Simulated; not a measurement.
# S8Tl4Au2P2, a composed functional: a self-consistent calculation at fixed positions

Program: an electronic-structure code (development build), plane waves with its own PAW datasets. The cell is a known structure type with other elements put in, at an estimated volume, with no exact symmetry. It was generated, and needn't be a real material.

## Input

Lengths are in Å, energies in eV and positions fractional. Keys for the starting density, mixing and convergence are left out.

```yaml
crystal:
  lattice:
    - [6.19661301, 0.0860913, 0.10333214]
    - [0.088891, 6.28852653, -0.09779416]
    - [-0.44390832, -0.14271007, 8.8825387]
  atoms:
    - { symbol: S, position: [0.878984, 0.502712, 0.258667] }
    - { symbol: S, position: [0.118004, 0.972656, 0.768793] }
    - { symbol: S, position: [0.108663, 0.504422, 0.753885] }
    - { symbol: S, position: [0.87984, 0.013262, 0.209389] }
    - { symbol: Tl, position: [0.444243, 0.241601, 0.149972] }
    - { symbol: Tl, position: [0.575378, 0.756125, 0.84817] }
    - { symbol: S, position: [0.299938, 0.249129, 0.509149] }
    - { symbol: S, position: [0.670995, 0.736998, 0.478067] }
    - { symbol: Au, position: [0.019035, 0.502971, 0.003584] }
    - { symbol: Au, position: [0.017956, 0.999705, 0.987532] }
    - { symbol: P, position: [0.296657, 0.213561, 0.708166] }
    - { symbol: P, position: [0.69374, 0.778589, 0.276556] }
    - { symbol: Tl, position: [0.784646, 0.259948, 0.543375] }
    - { symbol: Tl, position: [0.206876, 0.734197, 0.437887] }
    - { symbol: S, position: [0.526705, 0.274451, 0.845578] }
    - { symbol: S, position: [0.457047, 0.750735, 0.155419] }
kpoints:
  mp_grid: { grid: [3, 3, 2], shift: [0.0, 0.0, 0.0] }
magnetization:
  spin_polarized: false
scf:
  occupations: { method: gaussian, width: 0.195 }
  lower_state_search: "off"
hamiltonian:
  pseudopotentials: { kind: paw }
  xc: { exchange: { b88: 0.28, slater: 0.72 }, correlation: pbe }
basis:
  ecutwfc: 420
```

## Result

- Free energy: -78859.9426 eV per cell, -4928.7464 eV per atom (its zero depends on the PAW datasets)
- Energy extrapolated to zero smearing: -78859.9383 eV per cell
- Valence electrons: 148
- k-points at the start of the run: 10
- Spin: not polarised

Electrons near each atom are the smooth valence density's integral over a sphere (radii in Å: S 1.32, Tl 1.40, Au 1.40, P 1.39). The spheres may overlap, only waves up to 11 Å⁻¹ are summed, and the values aren't ionic charges.

| Atom | Electrons |
|---|---|
| S 1 | 5.47 |
| S 2 | 5.90 |
| S 3 | 5.43 |
| S 4 | 5.70 |
| Tl 5 | 11.19 |
| Tl 6 | 11.17 |
| S 7 | 5.70 |
| S 8 | 5.67 |
| Au 9 | 17.85 |
| Au 10 | 18.26 |
| P 11 | 6.34 |
| P 12 | 6.57 |
| Tl 13 | 11.18 |
| Tl 14 | 11.20 |
| S 15 | 5.59 |
| S 16 | 5.73 |

Long-wave Fourier components of the smooth valence density, as the integral over the cell of the density times exp(-iG·r), in electrons:

| h k l | d, Å | Re | Im |
|---|---|---|---|
| 0 0 1 | 8.885 | 22.3 | -0.62 |
| 0 1 0 | 6.284 | -0.48 | 1.05 |
| 1 0 0 | 6.192 | 17.4 | -3.09 |
| 0 1 -1 | 5.208 | -0.44 | -0.39 |
| 1 0 -1 | 5.160 | 11.6 | -4.48 |
| 0 1 1 | 5.056 | 7.14 | 2.31 |
| 1 0 1 | 5.004 | 20.5 | -1.42 |
| 1 1 0 | 4.471 | -0.88 | 0.53 |
| 0 0 2 | 4.443 | 22.4 | 3.11 |
| 1 -1 0 | 4.353 | -1.35 | -1.13 |
| 1 1 -1 | 4.069 | -17.5 | 1.13 |
| 1 1 1 | 3.922 | -2.96 | 2.01 |
| 1 -1 -1 | 3.911 | 16.9 | -3.44 |
| 1 -1 1 | 3.907 | 7.80 | 3.13 |

This state isn't known to be the ground state.
